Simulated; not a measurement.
# Tb2As4Cu2, PBE: a self-consistent calculation at fixed positions

Program: an electronic-structure code (development build), plane waves with its own PAW datasets. The cell is strained, with displaced atoms. It was generated, and needn't be a real material.

## Input

Lengths are in Å, energies in eV and positions fractional. Keys for the starting density, mixing and convergence are left out.

```yaml
crystal:
  lattice:
    - [3.909371, 0.010571, -0.019758]
    - [0.010571, 3.804154, -0.014166]
    - [-0.050146, -0.035954, 9.775751]
  atoms:
    - { symbol: Tb, position: [0.236982, 0.2655, 0.246051] }
    - { symbol: Tb, position: [0.746237, 0.693267, 0.789398] }
    - { symbol: As, position: [0.757801, 0.197637, 0.007317] }
    - { symbol: As, position: [0.247252, 0.837071, 0.016112] }
    - { symbol: As, position: [0.75215, 0.735938, 0.385832] }
    - { symbol: As, position: [0.278227, 0.225424, 0.630243] }
    - { symbol: Cu, position: [0.806616, 0.269859, 0.488707] }
    - { symbol: Cu, position: [0.191297, 0.816894, 0.483567] }
kpoints:
  mp_grid: { grid: [5, 5, 2], shift: [0.5, 0.5, 0.0] }
magnetization:
  spin_polarized: false
scf:
  occupations: { method: fermi_dirac }
  lower_state_search: "off"
hamiltonian:
  pseudopotentials: { kind: paw }
  xc: pbe
basis:
  ecutwfc: 420
```

## Result

- Free energy: -52554.9452 eV per cell, -6569.3681 eV per atom (its zero depends on the PAW datasets)
- Energy extrapolated to zero smearing: -52554.1518 eV per cell
- Valence electrons: 136
- k-points at the start of the run: 26
- Spin: not polarised

Electrons near each atom are the smooth valence density's integral over a sphere (radii in Å: Tb 1.40, As 1.40, Cu 1.40). The spheres may overlap, only waves up to 11 Å⁻¹ are summed, and the values aren't ionic charges.

| Atom | Electrons |
|---|---|
| Tb 1 | 16.98 |
| Tb 2 | 16.93 |
| As 3 | 14.33 |
| As 4 | 14.32 |
| As 5 | 15.15 |
| As 6 | 14.47 |
| Cu 7 | 19.52 |
| Cu 8 | 19.67 |

Long-wave Fourier components of the smooth valence density, as its integral over the cell times exp(-iG·r), in electrons:

| h k l | d, Å | Re | Im |
|---|---|---|---|
| 0 0 1 | 9.775 | -23.9 | -4.83 |
| 0 0 2 | 4.888 | 30.5 | 8.63 |
| 1 0 0 | 3.909 | 11.1 | 0.28 |
| 0 1 0 | 3.804 | 8.88 | -3.04 |
| 1 0 -1 | 3.643 | 2.45 | 5.94 |
| 1 0 1 | 3.617 | -20.7 | -2.04 |
| 0 1 -1 | 3.554 | 12.0 | 4.61 |
| 0 1 1 | 3.536 | -5.26 | -0.45 |
| 0 0 3 | 3.258 | -3.83 | -11.3 |
| 1 0 -2 | 3.068 | 37.1 | 0.32 |
| 1 0 2 | 3.038 | -16.2 | 7.30 |
| 0 1 -2 | 3.013 | 42.5 | 6.35 |
| 0 1 2 | 2.991 | -8.61 | -3.05 |
| 1 1 0 | 2.734 | 3.84 | -13.7 |

This state isn't known to be the ground state.
